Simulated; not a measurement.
# Ca3Al7Ag2, PBE: a self-consistent calculation at fixed positions

Program: an electronic-structure code (development build), plane waves with its own PAW datasets. The cell is strained, with displaced atoms. It was generated, and needn't be a real material.

## Input

Lengths are in Å, energies in eV and positions fractional. Keys for the starting density, mixing and convergence are left out.

```yaml
crystal:
  lattice:
    - [3.021484, 4.81829, -0.142959]
    - [-3.011783, 4.812689, -0.202038]
    - [0.090733, -3.527138, 9.121459]
  atoms:
    - { symbol: Ca, position: [0.114731, 0.167161, 0.433811] }
    - { symbol: Ca, position: [0.917711, 0.84735, 0.587692] }
    - { symbol: Al, position: [0.61854, 0.63133, 0.266614] }
    - { symbol: Al, position: [0.114777, 0.561081, 0.289001] }
    - { symbol: Al, position: [0.511843, 0.067343, 0.232298] }
    - { symbol: Al, position: [0.948433, 0.37367, 0.704496] }
    - { symbol: Al, position: [0.406396, 0.470218, 0.780754] }
    - { symbol: Al, position: [0.449632, 0.878746, 0.746413] }
    - { symbol: Al, position: [0.56159, 0.479075, 0.530587] }
    - { symbol: Ca, position: [0.029924, 0.996704, 0.010212] }
    - { symbol: Ag, position: [0.321875, 0.358704, 0.96351] }
    - { symbol: Ag, position: [0.669312, 0.66995, 0.005487] }
kpoints:
  mp_grid: { grid: [4, 4, 2], shift: [0.5, 0.5, 0.0] }
magnetization:
  spin_polarized: false
scf:
  occupations: { method: fermi_dirac }
  lower_state_search: "off"
hamiltonian:
  pseudopotentials: { kind: paw }
  xc: pbe
basis:
  ecutwfc: 420
```

## Result

- Free energy: -24394.6083 eV per cell, -2032.8840 eV per atom (its zero depends on the PAW datasets)
- Energy extrapolated to zero smearing: -24394.5307 eV per cell
- Valence electrons: 89
- k-points at the start of the run: 16
- Spin: not polarised

Electrons near each atom are the smooth valence density's integral over a sphere (radii in Å: Ca 1.40, Al 1.40, Ag 1.40). The spheres may overlap, only waves up to 11 Å⁻¹ are summed, and the values aren't ionic charges.

| Atom | Electrons |
|---|---|
| Ca 1 | 8.53 |
| Ca 2 | 8.56 |
| Al 3 | 2.05 |
| Al 4 | 1.98 |
| Al 5 | 2.08 |
| Al 6 | 2.23 |
| Al 7 | 2.32 |
| Al 8 | 2.08 |
| Al 9 | 2.19 |
| Ca 10 | 8.38 |
| Ag 11 | 18.14 |
| Ag 12 | 18.16 |

Long-wave Fourier components of the smooth valence density, as its integral over the cell times exp(-iG·r), in electrons:

| h k l | d, Å | Re | Im |
|---|---|---|---|
| 0 0 1 | 8.988 | 25.2 | 4.44 |
| 1 0 0 | 5.008 | 0.53 | -3.31 |
| 0 1 0 | 4.964 | -6.57 | 2.05 |
| 0 1 -1 | 4.861 | -13.8 | 5.48 |
| 1 0 -1 | 4.816 | -18.3 | -0.13 |
| 1 1 -1 | 4.791 | 0.52 | -0.77 |
| 0 0 2 | 4.494 | 38.3 | 3.53 |
| 1 1 0 | 4.429 | -9.31 | -1.64 |
| 1 1 -2 | 4.052 | -7.48 | 2.14 |
| 1 0 1 | 4.036 | -16.0 | -1.34 |
| 0 1 1 | 3.965 | -15.6 | 0.45 |
| 0 1 -2 | 3.812 | -18.5 | 6.43 |
| 1 0 -2 | 3.750 | -12.5 | 3.78 |
| 1 1 1 | 3.468 | -14.7 | 0.92 |

This state isn't known to be the ground state.
